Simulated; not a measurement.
# Cr2F6, a composed functional: a self-consistent calculation at fixed positions

Program: an electronic-structure code (development build), plane waves with its own PAW datasets. The cell is strained, with displaced atoms. It was generated, and needn't be a real material.

## Input

Lengths are in Å, energies in eV and positions fractional. Keys for the starting density, mixing and convergence are left out.

```yaml
crystal:
  lattice:
    - [2.561691, 4.395695, -0.032092]
    - [-2.525118, 4.374579, -0.067437]
    - [0.019032, -2.974186, 4.472178]
  atoms:
    - { symbol: Cr, position: [0.00575, 0.004921, 0.004609] }
    - { symbol: Cr, position: [0.495182, 0.502214, 0.494758] }
    - { symbol: F, position: [0.87062, 0.636547, 0.749319] }
    - { symbol: F, position: [0.253898, 0.859739, 0.749965] }
    - { symbol: F, position: [0.634738, 0.252078, 0.763708] }
    - { symbol: F, position: [0.137238, 0.36532, 0.247424] }
    - { symbol: F, position: [0.748936, 0.133426, 0.249282] }
    - { symbol: F, position: [0.365331, 0.74895, 0.242601] }
kpoints:
  mp_grid: { grid: [4, 4, 4], shift: [0.5, 0.0, 0.0] }
magnetization:
  spin_polarized: false
scf:
  occupations: { method: fermi_dirac }
  lower_state_search: "off"
hamiltonian:
  pseudopotentials: { kind: paw }
  xc:
    exchange: { pbe: { weight: 1.0, kappa: 1.243, mu: 0.1483 } }
    correlation: pbesol
basis:
  ecutwfc: 420
```

## Result

- Free energy: -11542.8354 eV per cell, -1442.8544 eV per atom (its zero depends on the PAW datasets)
- Energy extrapolated to zero smearing: -11542.6174 eV per cell
- Valence electrons: 70
- k-points at the start of the run: 32
- Spin: not polarised

Electrons near each atom are the smooth valence density's integral over a sphere (radii in Å: Cr 1.40, F 0.96). The spheres may overlap, only waves up to 11 Å⁻¹ are summed, and the values aren't ionic charges.

| Atom | Electrons |
|---|---|
| Cr 1 | 14.21 |
| Cr 2 | 14.03 |
| F 3 | 6.72 |
| F 4 | 6.72 |
| F 5 | 6.70 |
| F 6 | 6.74 |
| F 7 | 6.71 |
| F 8 | 6.71 |

Long-wave Fourier components of the smooth valence density, as its integral over the cell times exp(-iG·r), in electrons:

| h k l | d, Å | Re | Im |
|---|---|---|---|
| 0 0 1 | 4.438 | 0.94 | -0.67 |
| 1 1 -1 | 4.193 | 0.62 | -0.16 |
| 1 0 0 | 4.192 | -0.14 | -0.90 |
| 0 1 0 | 4.135 | -0.19 | 0.04 |
| 0 1 -1 | 3.701 | 26.6 | -0.66 |
| 1 0 -1 | 3.679 | 25.8 | -0.12 |
| 1 1 0 | 3.623 | 26.3 | -0.06 |
| 1 1 -2 | 2.681 | 12.9 | -1.34 |
| 1 0 1 | 2.659 | 11.6 | 0.20 |
| 0 1 1 | 2.621 | 11.6 | -0.80 |
| 2 1 -1 | 2.544 | 2.61 | -0.02 |
| 1 -1 0 | 2.543 | 2.79 | 0.51 |
| 1 2 -1 | 2.525 | 3.27 | -0.53 |
| 0 1 -2 | 2.300 | -0.95 | 0.53 |

This state isn't known to be the ground state.
